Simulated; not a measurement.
# Fe2C2O6, revPBE: a self-consistent calculation at fixed positions

Program: an electronic-structure code (development build), plane waves with its own PAW datasets. The cell matches entry 9000098 of the Crystallography Open Database, at 1.044 times its volume per atom.

## Input

Lengths are in Å, energies in eV and positions fractional. Keys for the starting density, mixing and convergence are left out.

```yaml
crystal:
  lattice:
    - [2.378099, 4.118984, 0.0]
    - [-2.378099, 4.118984, 0.0]
    - [0.0, -2.745989, 5.198098]
  atoms:
    - { symbol: Fe, position: [0.0, 0.0, 0.0] }
    - { symbol: Fe, position: [0.5, 0.5, 0.5] }
    - { symbol: C, position: [0.25, 0.25, 0.75] }
    - { symbol: C, position: [0.75, 0.75, 0.25] }
    - { symbol: O, position: [0.5243, 0.9757, 0.75] }
    - { symbol: O, position: [0.25, 0.5243, 0.75] }
    - { symbol: O, position: [0.9757, 0.25, 0.75] }
    - { symbol: O, position: [0.4757, 0.0243, 0.25] }
    - { symbol: O, position: [0.75, 0.4757, 0.25] }
    - { symbol: O, position: [0.0243, 0.75, 0.25] }
kpoints:
  mp_grid: { grid: [5, 5, 4], shift: [0.5, 0.5, 0.5] }
magnetization:
  spin_polarized: true
  magnetic_field: 95.8
scf:
  occupations: { method: fermi_dirac, width: 0.0197 }
hamiltonian:
  pseudopotentials: { kind: paw }
  xc: revpbe
basis:
  ecutwfc: 420
```

## Result

- Free energy: -12880.9113 eV per cell, -1288.0911 eV per atom (its zero depends on the PAW datasets)
- Energy extrapolated to zero smearing: -12880.9113 eV per cell
- Valence electrons: 76
- k-points at the start of the run: 30
- Spin: collinear
- Total spin moment of the cell: about 8.0 μB

Electrons near each atom are the smooth valence density's integral over a sphere (radii in Å: Fe 1.40, C 1.06, O 0.95). The spheres may overlap, only waves up to 11 Å⁻¹ are summed, and the values aren't ionic charges. The spin moments are the program's own, from other spheres that don't overlap.

| Atom | Electrons | Spin moment, μB |
|---|---|---|
| Fe 1 | 15.16 | 3.44 |
| Fe 2 | 15.16 | 3.44 |
| C 3 | 5.75 | 0.01 |
| C 4 | 5.75 | 0.01 |
| O 5 | 5.95 | 0.06 |
| O 6 | 5.94 | 0.06 |
| O 7 | 5.94 | 0.06 |
| O 8 | 5.95 | 0.06 |
| O 9 | 5.94 | 0.06 |
| O 10 | 5.94 | 0.06 |

Long-wave Fourier components of the smooth valence density, as its integral over the cell times exp(-iG·r), in electrons:

| h k l | d, Å | Re | Im |
|---|---|---|---|
| 0 1 0 | 3.982 | 0.02 | 0.00 |
| 1 0 0 | 3.982 | -0.02 | 0.00 |
| 0 1 -1 | 3.642 | 13.0 | 0.00 |
| 1 0 -1 | 3.642 | 13.0 | 0.00 |
| 1 1 0 | 3.642 | 13.2 | 0.00 |
| 0 1 1 | 2.831 | 31.7 | 0.00 |
| 1 0 1 | 2.831 | 31.7 | 0.00 |
| 1 1 -2 | 2.831 | 31.5 | 0.00 |
| 0 0 2 | 2.599 | -6.67 | 0.00 |
| 0 1 -2 | 2.486 | -0.04 | 0.00 |
| 1 0 -2 | 2.486 | 0.04 | 0.00 |
| 1 -1 0 | 2.378 | 13.0 | 0.00 |
| 1 2 -1 | 2.378 | 13.1 | 0.00 |
| 2 1 -1 | 2.378 | 13.1 | 0.00 |

This state isn't known to be the ground state.
